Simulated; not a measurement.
# IrPd, a composed functional: a self-consistent calculation at fixed positions

Program: an electronic-structure code (development build), plane waves with its own PAW datasets. The cell is a known structure type with other elements put in, then strained and with its atoms displaced. It was generated, and needn't be a real material.

## Input

Lengths are in Å, energies in eV and positions fractional. Keys for the starting density, mixing and convergence are left out.

```yaml
crystal:
  lattice:
    - [2.720094, -0.000844, 0.002529]
    - [-0.000844, 2.720019, 0.000421]
    - [0.003576, 0.000595, 3.843838]
  atoms:
    - { symbol: Ir, position: [0.019821, 0.95518, 0.036942] }
    - { symbol: Pd, position: [0.491001, 0.574818, 0.505091] }
kpoints:
  mp_grid: { grid: [7, 7, 5], shift: [0.5, 0.5, 0.0] }
magnetization:
  spin_polarized: false
scf:
  occupations: { method: fermi_dirac }
  lower_state_search: "off"
hamiltonian:
  pseudopotentials: { kind: paw }
  xc: { exchange: r2scan, correlation: pbesol }
basis:
  ecutwfc: 500
```

## Result

- Free energy: -18955.0939 eV per cell, -9477.5470 eV per atom (its zero depends on the PAW datasets)
- Energy extrapolated to zero smearing: -18955.0467 eV per cell
- Valence electrons: 35
- k-points at the start of the run: 123
- Spin: not polarised

Electrons near each atom are the smooth valence density's integral over a sphere (radii in Å: Ir 1.40, Pd 1.40). The spheres may overlap, only waves up to 11 Å⁻¹ are summed, and the values aren't ionic charges.

| Atom | Electrons |
|---|---|
| Ir 1 | 16.16 |
| Pd 2 | 17.70 |

Long-wave Fourier components of the smooth valence density, as its integral over the cell times exp(-iG·r), in electrons:

| h k l | d, Å | Re | Im |
|---|---|---|---|
| 0 0 1 | 3.844 | -1.86 | -2.36 |
| 1 0 0 | 2.720 | -1.79 | -1.73 |
| 0 1 0 | 2.720 | -0.93 | 7.36 |
| 1 0 1 | 2.222 | 15.0 | -2.17 |
| 0 1 1 | 2.221 | 14.3 | -3.78 |
| 0 1 -1 | 2.220 | 13.7 | -0.29 |
| 1 0 -1 | 2.218 | 15.3 | 1.49 |
| 1 -1 0 | 1.924 | 10.9 | 1.39 |
| 1 1 0 | 1.923 | 11.6 | -1.96 |
| 0 0 2 | 1.922 | 11.7 | -2.81 |
| 1 -1 1 | 1.721 | -1.67 | -5.21 |
| 1 1 1 | 1.721 | -0.99 | 2.14 |
| 1 -1 -1 | 1.720 | -0.72 | -3.74 |
| 1 1 -1 | 1.719 | -1.43 | 3.71 |

This state isn't known to be the ground state.
